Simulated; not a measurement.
# Pb2Se2, r2SCAN: a self-consistent calculation at fixed positions

Program: an electronic-structure code (development build), plane waves with its own PAW datasets. The cell is strained, with displaced atoms. It was generated, and needn't be a real material.

## Input

Lengths are in Å, energies in eV and positions fractional. Keys for the starting density, mixing and convergence are left out.

```yaml
crystal:
  lattice:
    - [-3.009618, 0.001138, 3.019912]
    - [3.014343, 0.002831, 3.024638]
    - [0.001693, 6.039888, 0.003968]
  atoms:
    - { symbol: Pb, position: [0.98881, 0.014655, 0.999123] }
    - { symbol: Pb, position: [0.517447, 0.484801, 0.51035] }
    - { symbol: Se, position: [0.00149, 0.004692, 0.49865] }
    - { symbol: Se, position: [0.508395, 0.50982, 0.996599] }
kpoints:
  mp_grid: { grid: [4, 4, 3], shift: [0.0, 0.5, 0.5] }
magnetization:
  spin_polarized: false
scf:
  occupations: { method: fermi_dirac }
  lower_state_search: "off"
hamiltonian:
  pseudopotentials: { kind: paw }
  xc: r2scan
basis:
  ecutwfc: 500
```

## Result

- Free energy: -34800.4984 eV per cell, -8700.1246 eV per atom (its zero depends on the PAW datasets)
- Energy extrapolated to zero smearing: -34800.4982 eV per cell
- Valence electrons: 60
- k-points at the start of the run: 24
- Spin: not polarised

Electrons near each atom are the smooth valence density's integral over a sphere (radii in Å: Pb 1.40, Se 1.40). The spheres may overlap, only waves up to 11 Å⁻¹ are summed, and the values aren't ionic charges.

| Atom | Electrons |
|---|---|
| Pb 1 | 11.88 |
| Pb 2 | 11.89 |
| Se 3 | 15.06 |
| Se 4 | 15.06 |

Long-wave Fourier components of the smooth valence density, as its integral over the cell times exp(-iG·r), in electrons:

| h k l | d, Å | Re | Im |
|---|---|---|---|
| 0 0 1 | 6.040 | 0.02 | 1.00 |
| 0 1 0 | 4.270 | 0.02 | -1.42 |
| 1 0 0 | 4.263 | 0.05 | 2.33 |
| 0 1 1 | 3.489 | -6.83 | 0.26 |
| 0 1 -1 | 3.485 | -6.90 | 1.97 |
| 1 0 1 | 3.484 | -6.93 | -0.45 |
| 1 0 -1 | 3.482 | -6.77 | 1.26 |
| 1 1 0 | 3.022 | 36.9 | -1.96 |
| 0 0 2 | 3.020 | 36.9 | -0.22 |
| 1 -1 0 | 3.012 | 36.7 | 0.01 |
| 1 1 1 | 2.704 | -0.02 | -0.22 |
| 1 1 -1 | 2.701 | -0.08 | -1.42 |
| 1 -1 -1 | 2.696 | -0.02 | 1.68 |
| 1 -1 1 | 2.695 | 0.14 | 2.87 |

This state isn't known to be the ground state.
